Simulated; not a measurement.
# Cu6S6, r2SCAN: a self-consistent calculation at fixed positions

Program: an electronic-structure code (development build), plane waves with its own PAW datasets. The cell matches entry 9009584 of the Crystallography Open Database, at 1.036 times its volume per atom.

## Input

Lengths are in Å, energies in eV and positions fractional. Keys for the starting density, mixing and convergence are left out.

```yaml
crystal:
  lattice:
    - [3.84067757, 0.0, 0.0]
    - [-1.92033879, 3.32612188, 0.0]
    - [0.0, 0.0, 16.55255138]
  atoms:
    - { symbol: Cu, position: [0.33333, 0.66667, 0.75] }
    - { symbol: Cu, position: [0.66666, 0.33333, 0.25] }
    - { symbol: Cu, position: [0.33333, 0.66667, 0.1073] }
    - { symbol: Cu, position: [0.66666, 0.33333, 0.6073] }
    - { symbol: Cu, position: [0.33333, 0.66667, 0.3927] }
    - { symbol: Cu, position: [0.66667, 0.33334, 0.8927] }
    - { symbol: S, position: [0.33333, 0.66667, 0.25] }
    - { symbol: S, position: [0.66666, 0.33333, 0.75] }
    - { symbol: S, position: [0.0, 0.0, 0.0622] }
    - { symbol: S, position: [0.0, 0.0, 0.5622] }
    - { symbol: S, position: [0.0, 0.0, 0.4378] }
    - { symbol: S, position: [0.0, 0.0, 0.9378] }
kpoints:
  mp_grid: { grid: [5, 5, 1], shift: [0.0, 0.0, 0.5] }
magnetization:
  spin_polarized: false
scf:
  occupations: { method: fermi_dirac, width: 0.0245 }
  lower_state_search: "off"
hamiltonian:
  pseudopotentials: { kind: paw }
  xc: r2scan
basis:
  ecutwfc: 500
```

## Result

- Free energy: -45225.5823 eV per cell, -3768.7985 eV per atom (its zero depends on the PAW datasets)
- Energy extrapolated to zero smearing: -45225.5699 eV per cell
- Valence electrons: 150
- k-points at the start of the run: 5
- Spin: not polarised

Electrons near each atom are the smooth valence density's integral over a sphere (radii in Å: Cu 1.40, S 1.32). The spheres may overlap, only waves up to 11 Å⁻¹ are summed, and the values aren't ionic charges.

| Atom | Electrons |
|---|---|
| Cu 1 | 18.79 |
| Cu 2 | 18.79 |
| Cu 3 | 18.63 |
| Cu 4 | 18.63 |
| Cu 5 | 18.63 |
| Cu 6 | 18.63 |
| S 7 | 5.58 |
| S 8 | 5.58 |
| S 9 | 5.53 |
| S 10 | 5.53 |
| S 11 | 5.53 |
| S 12 | 5.53 |

Long-wave Fourier components of the smooth valence density, as its integral over the cell times exp(-iG·r), in electrons:

| h k l | d, Å | Re | Im |
|---|---|---|---|
| 0 0 2 | 8.276 | -15.9 | 0.00 |
| 0 0 4 | 4.138 | -18.4 | 0.00 |
| 1 -1 0 | 3.326 | -36.8 | 0.00 |
| 1 0 0 | 3.326 | -36.8 | 0.00 |
| 0 1 0 | 3.326 | -36.8 | 0.00 |
| 1 -1 1 | 3.261 | 11.7 | 0.00 |
| 1 -1 -1 | 3.261 | -11.7 | 0.00 |
| 1 0 1 | 3.261 | -11.7 | 0.00 |
| 1 0 -1 | 3.261 | 11.7 | 0.00 |
| 0 1 1 | 3.261 | 11.7 | 0.00 |
| 0 1 -1 | 3.261 | -11.7 | 0.00 |
| 1 -1 2 | 3.086 | 18.5 | 0.00 |
| 1 -1 -2 | 3.086 | 18.5 | 0.00 |
| 0 1 2 | 3.086 | 18.5 | 0.00 |

This state isn't known to be the ground state.
